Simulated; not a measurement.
# Cl2B2N2H10, r2SCAN: a self-consistent calculation at fixed positions

Program: an electronic-structure code (development build), plane waves with its own PAW datasets. The cell is a known structure type with other elements put in, at an estimated volume, with no exact symmetry. It was generated, and needn't be a real material.

## Input

Lengths are in Å, energies in eV and positions fractional. Keys for the starting density, mixing and convergence are left out.

```yaml
crystal:
  lattice:
    - [3.3933767, 2.9941539, -0.01136094]
    - [3.3858014, -2.98558122, -0.00315386]
    - [0.01795593, 0.0114885, -8.4025537]
  atoms:
    - { symbol: Cl, position: [0.668606, 0.327814, 0.152081] }
    - { symbol: Cl, position: [0.323846, 0.667715, 0.66347] }
    - { symbol: B, position: [0.861516, 0.153002, 0.972173] }
    - { symbol: B, position: [0.134193, 0.85134, 0.483438] }
    - { symbol: "N", position: [0.111512, 0.899013, 0.044829] }
    - { symbol: "N", position: [0.900473, 0.113975, 0.544683] }
    - { symbol: H, position: [0.965449, 0.316873, 0.922847] }
    - { symbol: H, position: [0.035478, 0.686641, 0.414562] }
    - { symbol: H, position: [0.69736, 0.005553, 0.899607] }
    - { symbol: H, position: [0.318309, 0.981083, 0.409344] }
    - { symbol: H, position: [0.219641, 0.787929, 0.95209] }
    - { symbol: H, position: [0.786356, 0.214615, 0.467442] }
    - { symbol: H, position: [0.997126, 0.737031, 0.127673] }
    - { symbol: H, position: [0.008789, 0.242738, 0.629518] }
    - { symbol: H, position: [0.252664, 0.973043, 0.123164] }
    - { symbol: H, position: [0.732449, 0.021467, 0.609517] }
kpoints:
  mp_grid: { grid: [4, 4, 2], shift: [0.0, 0.0, 0.0] }
magnetization:
  spin_polarized: false
scf:
  occupations: { method: gaussian, width: 0.2473 }
  lower_state_search: "off"
hamiltonian:
  pseudopotentials: { kind: paw }
  xc: r2scan
basis:
  ecutwfc: 500
```

## Result

- Free energy: -3415.7283 eV per cell, -213.4830 eV per atom (its zero depends on the PAW datasets)
- Energy extrapolated to zero smearing: -3415.7283 eV per cell
- Valence electrons: 40
- k-points at the start of the run: 20
- Spin: not polarised

Electrons near each atom are the smooth valence density's integral over a sphere (radii in Å: Cl 1.28, B 1.15, N 1.02, H 0.66). The spheres may overlap, only waves up to 11 Å⁻¹ are summed, and the values aren't ionic charges.

| Atom | Electrons |
|---|---|
| Cl 1 | 6.34 |
| Cl 2 | 6.33 |
| B 3 | 3.77 |
| B 4 | 3.75 |
| N 5 | 5.48 |
| N 6 | 5.64 |
| H 7 | 0.98 |
| H 8 | 0.91 |
| H 9 | 0.79 |
| H 10 | 0.78 |
| H 11 | 0.95 |
| H 12 | 1.16 |
| H 13 | 0.71 |
| H 14 | 0.83 |
| H 15 | 0.97 |
| H 16 | 0.88 |

Long-wave Fourier components of the smooth valence density, as its integral over the cell times exp(-iG·r), in electrons:

| h k l | d, Å | Re | Im |
|---|---|---|---|
| 0 0 1 | 8.402 | 0.31 | 0.45 |
| 1 0 0 | 4.490 | 7.18 | -0.32 |
| 0 1 0 | 4.479 | 6.75 | -0.27 |
| 0 0 2 | 4.201 | 9.59 | -11.3 |
| 1 0 1 | 3.968 | 3.21 | 2.22 |
| 0 1 1 | 3.954 | -3.53 | -1.98 |
| 1 0 -1 | 3.952 | -3.89 | 1.83 |
| 0 1 -1 | 3.951 | 3.38 | -1.80 |
| 1 1 0 | 3.390 | 19.2 | -0.31 |
| 1 1 1 | 3.148 | 0.11 | -0.17 |
| 1 1 -1 | 3.139 | 0.28 | -0.69 |
| 1 0 2 | 3.075 | 8.32 | 0.97 |
| 0 1 2 | 3.065 | 7.73 | 0.14 |
| 0 1 -2 | 3.063 | 8.42 | -1.41 |

This state isn't known to be the ground state.
